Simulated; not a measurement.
# SnB2O6Mg, a composed functional: a self-consistent calculation at fixed positions

Program: an electronic-structure code (development build), plane waves with its own PAW datasets. The cell is strained, with displaced atoms. It was generated, and needn't be a real material.

## Input

Lengths are in Å, energies in eV and positions fractional. Keys for the starting density, mixing and convergence are left out.

```yaml
crystal:
  lattice:
    - [2.271453, 4.107623, -0.026409]
    - [-2.38171, 4.171281, 0.05169]
    - [-2.427532, 1.427075, 4.933417]
  atoms:
    - { symbol: Sn, position: [0.513951, 0.982052, 0.482854] }
    - { symbol: B, position: [0.277425, 0.442834, 0.803061] }
    - { symbol: B, position: [0.725594, 0.549042, 0.204154] }
    - { symbol: O, position: [0.539915, 0.243224, 0.748106] }
    - { symbol: O, position: [0.235315, 0.802875, 0.743313] }
    - { symbol: O, position: [0.970311, 0.50198, 0.708655] }
    - { symbol: O, position: [0.485866, 0.757093, 0.258114] }
    - { symbol: O, position: [0.766145, 0.244994, 0.254967] }
    - { symbol: O, position: [0.018125, 0.506507, 0.274197] }
    - { symbol: Mg, position: [0.980687, 0.985807, 0.985429] }
kpoints:
  mp_grid: { grid: [5, 5, 4], shift: [0.0, 0.0, 0.0] }
magnetization:
  spin_polarized: false
scf:
  occupations: { method: tetrahedron }
  lower_state_search: "off"
hamiltonian:
  pseudopotentials: { kind: paw }
  xc: { exchange: slater, correlation: lda }
basis:
  ecutwfc: 420
```

## Result

- Free energy: -11416.4156 eV per cell, -1141.6416 eV per atom (its zero depends on the PAW datasets)
- Valence electrons: 66
- k-points at the start of the run: 51
- Spin: not polarised

Electrons near each atom are the smooth valence density's integral over a sphere (radii in Å: Sn 1.40, B 1.15, O 0.95, Mg 1.40). The spheres may overlap, only waves up to 11 Å⁻¹ are summed, and the values aren't ionic charges.

| Atom | Electrons |
|---|---|
| Sn 1 | 12.49 |
| B 2 | 5.48 |
| B 3 | 7.06 |
| O 4 | 6.00 |
| O 5 | 5.78 |
| O 6 | 5.90 |
| O 7 | 6.07 |
| O 8 | 5.96 |
| O 9 | 5.94 |
| Mg 10 | 9.73 |

Long-wave Fourier components of the smooth valence density, as the integral over the cell of the density times exp(-iG·r), in electrons:

| h k l | d, Å | Re | Im |
|---|---|---|---|
| 0 0 1 | 4.888 | -4.15 | -0.53 |
| 0 1 1 | 3.983 | 0.81 | 0.68 |
| 1 1 0 | 3.977 | -1.15 | -0.42 |
| 1 0 0 | 3.841 | -1.18 | 2.99 |
| 1 1 1 | 3.612 | 7.62 | 4.67 |
| 1 0 -1 | 3.557 | 5.09 | -1.54 |
| 0 1 0 | 3.531 | 6.10 | 1.62 |
| 0 1 2 | 2.778 | 21.7 | 5.09 |
| 1 1 -1 | 2.737 | 23.7 | -0.13 |
| 1 0 1 | 2.671 | 19.7 | 1.40 |
| 0 0 2 | 2.444 | -11.0 | 2.15 |
| 1 2 1 | 2.401 | 4.35 | 6.12 |
| 1 1 2 | 2.399 | -2.73 | 2.88 |
| 1 0 -2 | 2.397 | -0.55 | 1.73 |

This state isn't known to be the ground state.
